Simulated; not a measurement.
# SEu, PBE: a self-consistent calculation at fixed positions

Program: an electronic-structure code (development build), plane waves with its own PAW datasets. The cell is a known structure type with other elements put in, then strained and with its atoms displaced. It was generated, and needn't be a real material.

## Input

Lengths are in Å, energies in eV and positions fractional. Keys for the starting density, mixing and convergence are left out.

```yaml
crystal:
  lattice:
    - [0.029702, 2.965061, 3.028319]
    - [2.916818, 0.033969, 3.024052]
    - [2.938113, 2.98209, 0.012674]
  atoms:
    - { symbol: S, position: [0.508422, 0.53184, 0.483141] }
    - { symbol: Eu, position: [0.077434, 0.893203, 0.012463] }
kpoints:
  mp_grid: { grid: [5, 5, 5], shift: [0.5, 0.5, 0.5] }
magnetization:
  spin_polarized: false
scf:
  occupations: { method: fermi_dirac }
  lower_state_search: "off"
hamiltonian:
  pseudopotentials: { kind: paw }
  xc: pbe
basis:
  ecutwfc: 420
```

## Result

- Free energy: -9665.7935 eV per cell, -4832.8967 eV per atom (its zero depends on the PAW datasets)
- Energy extrapolated to zero smearing: -9665.3712 eV per cell
- Valence electrons: 23
- k-points at the start of the run: 63
- Spin: not polarised

Electrons near each atom are the smooth valence density's integral over a sphere (radii in Å: S 1.32, Eu 1.40). The spheres may overlap, only waves up to 11 Å⁻¹ are summed, and the values aren't ionic charges.

| Atom | Electrons |
|---|---|
| S 1 | 5.41 |
| Eu 2 | 14.80 |

Long-wave Fourier components of the smooth valence density, as its integral over the cell times exp(-iG·r), in electrons:

| h k l | d, Å | Re | Im |
|---|---|---|---|
| 1 1 1 | 3.450 | 7.47 | 1.65 |
| 0 0 1 | 3.431 | 7.46 | -1.20 |
| 1 0 0 | 3.403 | 6.21 | -4.86 |
| 0 1 0 | 3.397 | 5.20 | 7.35 |
| 1 1 0 | 3.020 | 12.2 | 1.10 |
| 1 0 1 | 2.956 | 10.7 | -4.96 |
| 0 1 1 | 2.912 | 10.3 | 4.99 |
| 2 1 1 | 2.119 | 7.04 | -2.61 |
| 0 1 -1 | 2.107 | 5.68 | 4.09 |
| 1 2 1 | 2.099 | 5.50 | 4.15 |
| 1 0 -1 | 2.093 | 6.81 | -2.67 |
| 1 1 2 | 2.093 | 7.31 | 0.13 |
| 1 -1 0 | 2.057 | 3.38 | -5.55 |
| 2 2 1 | 1.819 | 4.46 | 1.61 |

This state isn't known to be the ground state.
